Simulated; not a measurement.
# F10As2, a composed functional: a self-consistent calculation at fixed positions

Program: an electronic-structure code (development build), plane waves with its own PAW datasets. The cell is strained, with displaced atoms. It was generated, and needn't be a real material.

## Input

Lengths are in Å, energies in eV and positions fractional. Keys for the starting density, mixing and convergence are left out.

```yaml
crystal:
  lattice:
    - [2.919361, 5.07396, 0.002627]
    - [-3.006347, 5.124182, 0.012234]
    - [-0.010677, 0.009536, 6.578991]
  atoms:
    - { symbol: F, position: [0.333777, 0.319296, 0.985406] }
    - { symbol: F, position: [0.657303, 0.707883, 0.471525] }
    - { symbol: F, position: [0.326094, 0.319434, 0.553255] }
    - { symbol: F, position: [0.668791, 0.679777, 0.03341] }
    - { symbol: F, position: [0.140155, 0.195802, 0.232902] }
    - { symbol: F, position: [0.844027, 0.318203, 0.772221] }
    - { symbol: F, position: [0.671995, 0.160047, 0.234482] }
    - { symbol: F, position: [0.819957, 0.846427, 0.739032] }
    - { symbol: F, position: [0.178379, 0.634831, 0.251404] }
    - { symbol: F, position: [0.332565, 0.855124, 0.782882] }
    - { symbol: As, position: [0.315556, 0.326794, 0.24517] }
    - { symbol: As, position: [0.641435, 0.671434, 0.739946] }
kpoints:
  mp_grid: { grid: [4, 4, 3], shift: [0.0, 0.5, 0.5] }
magnetization:
  spin_polarized: false
scf:
  occupations: { method: fermi_dirac, width: 0.0111 }
  lower_state_search: "off"
hamiltonian:
  pseudopotentials: { kind: paw }
  xc: { exchange: { slater: 0.15, rpbe: 0.85 }, correlation: lda }
basis:
  ecutwfc: 420
```

## Result

- Free energy: -17912.8273 eV per cell, -1492.7356 eV per atom (its zero depends on the PAW datasets)
- Energy extrapolated to zero smearing: -17912.8273 eV per cell
- Valence electrons: 100
- k-points at the start of the run: 24
- Spin: not polarised

Electrons near each atom are the smooth valence density's integral over a sphere (radii in Å: F 0.96, As 1.40). The spheres may overlap, only waves up to 11 Å⁻¹ are summed, and the values aren't ionic charges.

| Atom | Electrons |
|---|---|
| F 1 | 6.79 |
| F 2 | 6.69 |
| F 3 | 6.61 |
| F 4 | 6.65 |
| F 5 | 6.88 |
| F 6 | 6.62 |
| F 7 | 6.66 |
| F 8 | 6.68 |
| F 9 | 6.85 |
| F 10 | 6.81 |
| As 11 | 17.37 |
| As 12 | 16.03 |

Long-wave Fourier components of the smooth valence density, as the integral over the cell of the density times exp(-iG·r), in electrons:

| h k l | d, Å | Re | Im |
|---|---|---|---|
| 0 0 1 | 6.579 | 3.07 | 0.09 |
| 0 1 0 | 5.161 | -15.1 | -1.92 |
| 1 1 0 | 5.098 | -23.1 | -1.10 |
| 1 0 0 | 5.086 | -18.5 | -1.35 |
| 0 1 1 | 4.069 | -26.1 | 0.24 |
| 0 1 -1 | 4.052 | 25.5 | -5.85 |
| 1 1 1 | 4.036 | 27.8 | 1.23 |
| 1 0 -1 | 4.026 | 24.8 | 1.72 |
| 1 1 -1 | 4.024 | -24.5 | -4.09 |
| 1 0 1 | 4.021 | -24.8 | -4.52 |
| 0 0 2 | 3.289 | -32.3 | -3.94 |
| 1 2 0 | 2.970 | 29.3 | -0.45 |
| 1 -1 0 | 2.962 | 29.5 | 8.53 |
| 2 1 0 | 2.927 | 29.0 | 4.92 |

This state isn't known to be the ground state.
